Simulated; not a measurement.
# S4Sn2, LDA with spin-orbit coupling: a self-consistent calculation at fixed positions

Program: an electronic-structure code (development build), plane waves with its own PAW datasets. The cell is a known structure type with other elements put in, then strained and with its atoms displaced. It was generated, and needn't be a real material.

## Input

Lengths are in Å, energies in eV and positions fractional. Keys for the starting density, mixing and convergence are left out.

```yaml
crystal:
  lattice:
    - [1.736783, 2.981066, 0.086598]
    - [-1.864836, 3.054997, 0.063723]
    - [0.124658, 0.472964, 19.061259]
  atoms:
    - { symbol: S, position: [0.96392, 0.944199, 0.157132] }
    - { symbol: S, position: [0.007868, 0.056937, 0.338019] }
    - { symbol: S, position: [0.946634, 0.007371, 0.678918] }
    - { symbol: S, position: [0.031112, 0.970949, 0.826957] }
    - { symbol: Sn, position: [0.61422, 0.740003, 0.250923] }
    - { symbol: Sn, position: [0.371612, 0.299237, 0.759274] }
kpoints:
  mp_grid: { grid: [6, 6, 1], shift: [0.5, 0.0, 0.0] }
magnetization:
  noncollinear: true
  spin_orbit: true
scf:
  occupations: { method: fermi_dirac }
hamiltonian:
  pseudopotentials: { kind: paw_fr }
  xc: lda
basis:
  ecutwfc: 420
```

## Result

- Free energy: -15240.5377 eV per cell, -2540.0896 eV per atom (its zero depends on the PAW datasets)
- Energy extrapolated to zero smearing: -15240.5288 eV per cell
- Valence electrons: 52
- k-points at the start of the run: 18
- Spin: spinor wavefunctions, with every site's spin moment under 0.01 μB

Electrons near each atom are the smooth valence density's integral over a sphere (radii in Å: S 1.32, Sn 1.40). The spheres may overlap, only waves up to 11 Å⁻¹ are summed, and the values aren't ionic charges.

| Atom | Electrons |
|---|---|
| S 1 | 5.17 |
| S 2 | 5.20 |
| S 3 | 5.38 |
| S 4 | 5.50 |
| Sn 5 | 12.27 |
| Sn 6 | 12.61 |

Long-wave Fourier components of the smooth valence density, as its integral over the cell times exp(-iG·r), in electrons:

| h k l | d, Å | Re | Im |
|---|---|---|---|
| 0 0 1 | 19.042 | 1.06 | 0.57 |
| 0 0 2 | 9.521 | -37.1 | 1.68 |
| 0 0 3 | 6.347 | -1.88 | -2.83 |
| 0 0 4 | 4.761 | 13.3 | -2.80 |
| 0 0 5 | 3.808 | 1.47 | 1.64 |
| 0 0 6 | 3.174 | -5.62 | 3.05 |
| 0 1 0 | 3.149 | 7.91 | 0.72 |
| 0 1 1 | 3.114 | 16.0 | -0.52 |
| 0 1 -1 | 3.100 | -15.9 | 2.17 |
| 1 0 0 | 3.034 | -1.31 | 0.31 |
| 1 0 1 | 3.014 | 11.1 | 0.10 |
| 1 1 0 | 3.013 | 0.97 | 1.87 |
| 0 1 2 | 3.002 | -0.44 | -0.71 |
| 1 1 1 | 2.999 | -13.9 | 3.32 |

This state isn't known to be the ground state.
